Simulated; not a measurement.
# Pd3Nb, r2SCAN: a self-consistent calculation at fixed positions

Program: an electronic-structure code (development build), plane waves with its own PAW datasets. The cell is a known structure type with other elements put in, then strained and with its atoms displaced. It was generated, and needn't be a real material.

## Input

Lengths are in Å, energies in eV and positions fractional. Keys for the starting density, mixing and convergence are left out.

```yaml
crystal:
  lattice:
    - [3.937444, 0.00505, 0.00277]
    - [0.00505, 3.994911, -0.022579]
    - [0.00277, -0.022579, 3.962515]
  atoms:
    - { symbol: Pd, position: [0.903148, 0.48883, 0.43731] }
    - { symbol: Pd, position: [0.507523, 0.048788, 0.460632] }
    - { symbol: Pd, position: [0.5304, 0.445111, 0.966817] }
    - { symbol: Nb, position: [0.974529, 0.965567, 0.102383] }
kpoints:
  mp_grid: { grid: [5, 5, 5], shift: [0.0, 0.0, 0.0] }
magnetization:
  spin_polarized: false
scf:
  occupations: { method: fermi_dirac, width: 0.0772 }
  lower_state_search: "off"
hamiltonian:
  pseudopotentials: { kind: paw }
  xc: r2scan
basis:
  ecutwfc: 500
```

## Result

- Free energy: -25519.1728 eV per cell, -6379.7932 eV per atom (its zero depends on the PAW datasets)
- Energy extrapolated to zero smearing: -25519.1372 eV per cell
- Valence electrons: 67
- k-points at the start of the run: 63
- Spin: not polarised

Electrons near each atom are the smooth valence density's integral over a sphere (radii in Å: Pd 1.40, Nb 1.40). The spheres may overlap, only waves up to 11 Å⁻¹ are summed, and the values aren't ionic charges.

| Atom | Electrons |
|---|---|
| Pd 1 | 17.93 |
| Pd 2 | 17.85 |
| Pd 3 | 17.69 |
| Nb 4 | 11.66 |

Long-wave Fourier components of the smooth valence density, as its integral over the cell times exp(-iG·r), in electrons:

| h k l | d, Å | Re | Im |
|---|---|---|---|
| 0 1 0 | 3.995 | -5.24 | -8.03 |
| 0 0 1 | 3.962 | -5.75 | -11.1 |
| 1 0 0 | 3.937 | -7.57 | 12.6 |
| 0 1 -1 | 2.829 | -5.83 | 5.54 |
| 1 1 0 | 2.808 | -2.25 | 0.92 |
| 1 -1 0 | 2.801 | -4.40 | -14.4 |
| 0 1 1 | 2.797 | -4.89 | -2.87 |
| 1 0 1 | 2.795 | -0.67 | -10.1 |
| 1 0 -1 | 2.791 | -6.07 | 3.30 |
| 1 1 -1 | 2.299 | 27.2 | 0.94 |
| 1 -1 1 | 2.297 | 25.1 | 5.56 |
| 1 1 1 | 2.283 | 25.8 | 8.74 |
| 1 -1 -1 | 2.277 | 27.9 | -2.06 |
| 0 2 0 | 1.997 | 22.4 | 3.04 |

This state isn't known to be the ground state.
